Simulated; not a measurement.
# Te6As4, PBE: a self-consistent calculation at fixed positions

Program: an electronic-structure code (development build), plane waves with its own PAW datasets. The cell is a slab in vacuum. It was generated, and needn't be a real material.

## Input

Lengths are in Å, energies in eV and positions fractional. Keys for the starting density, mixing and convergence are left out.

```yaml
crystal:
  lattice:
    - [7.387389, 0.0, 0.0]
    - [0.054861, 10.409327, 0.0]
    - [0.0, 0.0, 20.27736308]
  atoms:
    - { symbol: Te, position: [0.750446, 0.942781, 0.41918666] }
    - { symbol: Te, position: [0.40254, 0.891359, 0.58081335] }
    - { symbol: Te, position: [0.638905, 0.610951, 0.47602887] }
    - { symbol: Te, position: [0.535811, 0.251316, 0.52073995] }
    - { symbol: As, position: [0.286425, 0.501349, 0.50204153] }
    - { symbol: As, position: [0.843074, 0.357196, 0.51831985] }
    - { symbol: Te, position: [0.088945, 0.692943, 0.44410914] }
    - { symbol: Te, position: [0.076142, 0.149997, 0.54775753] }
    - { symbol: As, position: [0.43852, 0.821767, 0.43094613] }
    - { symbol: As, position: [0.737171, 0.026203, 0.57182303] }
kpoints:
  mp_grid: { grid: [3, 2, 1], shift: [0.0, 0.5, 0.0] }
magnetization:
  spin_polarized: false
scf:
  occupations: { method: gaussian, width: 0.1615 }
  lower_state_search: "off"
hamiltonian:
  pseudopotentials: { kind: paw }
  xc: pbe
efield:
  axis: 3
  dipole_correction: true
basis:
  ecutwfc: 420
```

## Result

- Free energy: -61299.2681 eV per cell, -6129.9268 eV per atom (its zero depends on the PAW datasets)
- Energy extrapolated to zero smearing: -61299.1912 eV per cell
- Valence electrons: 156
- k-points at the start of the run: 3
- Spin: not polarised

Electrons near each atom are the smooth valence density's integral over a sphere (radii in Å: Te 1.40, As 1.40). The spheres may overlap, only waves up to 11 Å⁻¹ are summed, and the values aren't ionic charges.

| Atom | Electrons |
|---|---|
| Te 1 | 13.96 |
| Te 2 | 13.91 |
| Te 3 | 13.91 |
| Te 4 | 13.98 |
| As 5 | 13.64 |
| As 6 | 13.76 |
| Te 7 | 13.93 |
| Te 8 | 13.93 |
| As 9 | 13.72 |
| As 10 | 13.60 |

Long-wave Fourier components of the smooth valence density, as its integral over the cell times exp(-iG·r), in electrons:

| h k l | d, Å | Re | Im |
|---|---|---|---|
| 0 0 1 | 20.277 | -145 | 1.05 |
| 0 1 0 | 10.409 | 14.8 | 10.9 |
| 0 0 2 | 10.139 | 115 | -2.15 |
| 0 1 1 | 9.260 | 7.79 | -0.44 |
| 0 1 -1 | 9.260 | -27.0 | -15.0 |
| 1 0 0 | 7.387 | -19.4 | 12.7 |
| 0 1 2 | 7.263 | -36.2 | -13.7 |
| 0 1 -2 | 7.263 | 27.5 | 12.4 |
| 1 0 1 | 6.941 | 19.8 | -12.3 |
| 1 0 -1 | 6.941 | 15.3 | -10.6 |
| 0 0 3 | 6.759 | -75.7 | 3.32 |
| 1 1 0 | 6.039 | 6.91 | -0.62 |
| 1 -1 0 | 6.009 | -20.3 | 29.4 |
| 1 0 2 | 5.971 | -15.9 | 8.98 |

This state isn't known to be the ground state.
